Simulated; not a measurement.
# MgSe, a composed functional: a self-consistent calculation at fixed positions

Program: an electronic-structure code (development build), plane waves with its own PAW datasets. The cell is a known structure type with other elements put in, at an estimated volume. It was generated, and needn't be a real material.

## Input

Lengths are in Å, energies in eV and positions fractional. Keys for the starting density, mixing and convergence are left out.

```yaml
crystal:
  lattice:
    - [0.0, 2.683914, 2.683914]
    - [2.683914, 0.0, 2.683914]
    - [2.683914, 2.683914, 0.0]
  atoms:
    - { symbol: Mg, position: [0.0, 0.0, 0.0] }
    - { symbol: Se, position: [0.5, 0.5, 0.5] }
kpoints:
  mp_grid: { grid: [4, 4, 4], shift: [0, 0, 0] }
magnetization:
  spin_polarized: false
scf:
  occupations: { method: fermi_dirac }
hamiltonian:
  pseudopotentials: { kind: paw }
  xc:
    exchange: pbe
    correlation: pbe
    exx: [{ coeff: 0.264, omega: 0.913 }, { coeff: 0.044 }]
basis:
  ecutwfc: 420
```

## Result

The hybrid ran on the mesh above. Its free energy and density were then corrected to a 6×6×6 mesh, by adding the change that a PBE run showed between the two meshes.

- Free energy: -7396.8475 eV per cell, -3698.4237 eV per atom (its zero depends on the PAW datasets)
- Valence electrons: 26
- k-points at the start of the run: 8
- Spin: not polarised

Electrons near each atom are the smooth valence density's integral over a sphere (radii in Å: Mg 1.40, Se 1.40). The spheres may overlap, only waves up to 11 Å⁻¹ are summed, and the values aren't ionic charges.

| Atom | Electrons |
|---|---|
| Mg 1 | 9.03 |
| Se 2 | 15.30 |

Long-wave Fourier components of the smooth valence density, as its integral over the cell times exp(-iG·r), in electrons:

| h k l | d, Å | Re | Im |
|---|---|---|---|
| 0 0 1 | 3.099 | -4.04 | 0.00 |
| 0 1 0 | 3.099 | -4.04 | 0.00 |
| 1 0 0 | 3.099 | -4.04 | 0.00 |
| 1 1 1 | 3.099 | -4.04 | 0.00 |
| 0 1 1 | 2.684 | 16.8 | 0.00 |
| 1 0 1 | 2.684 | 16.8 | 0.00 |
| 1 1 0 | 2.684 | 16.8 | 0.00 |
| 0 1 -1 | 1.898 | 12.9 | 0.00 |
| 1 0 -1 | 1.898 | 12.9 | 0.00 |
| 1 1 2 | 1.898 | 12.9 | 0.00 |
| 1 2 1 | 1.898 | 12.9 | 0.00 |
| 1 -1 0 | 1.898 | 12.9 | 0.00 |
| 2 1 1 | 1.898 | 12.9 | 0.00 |
| 0 1 2 | 1.619 | -1.17 | 0.00 |

This state isn't known to be the ground state.
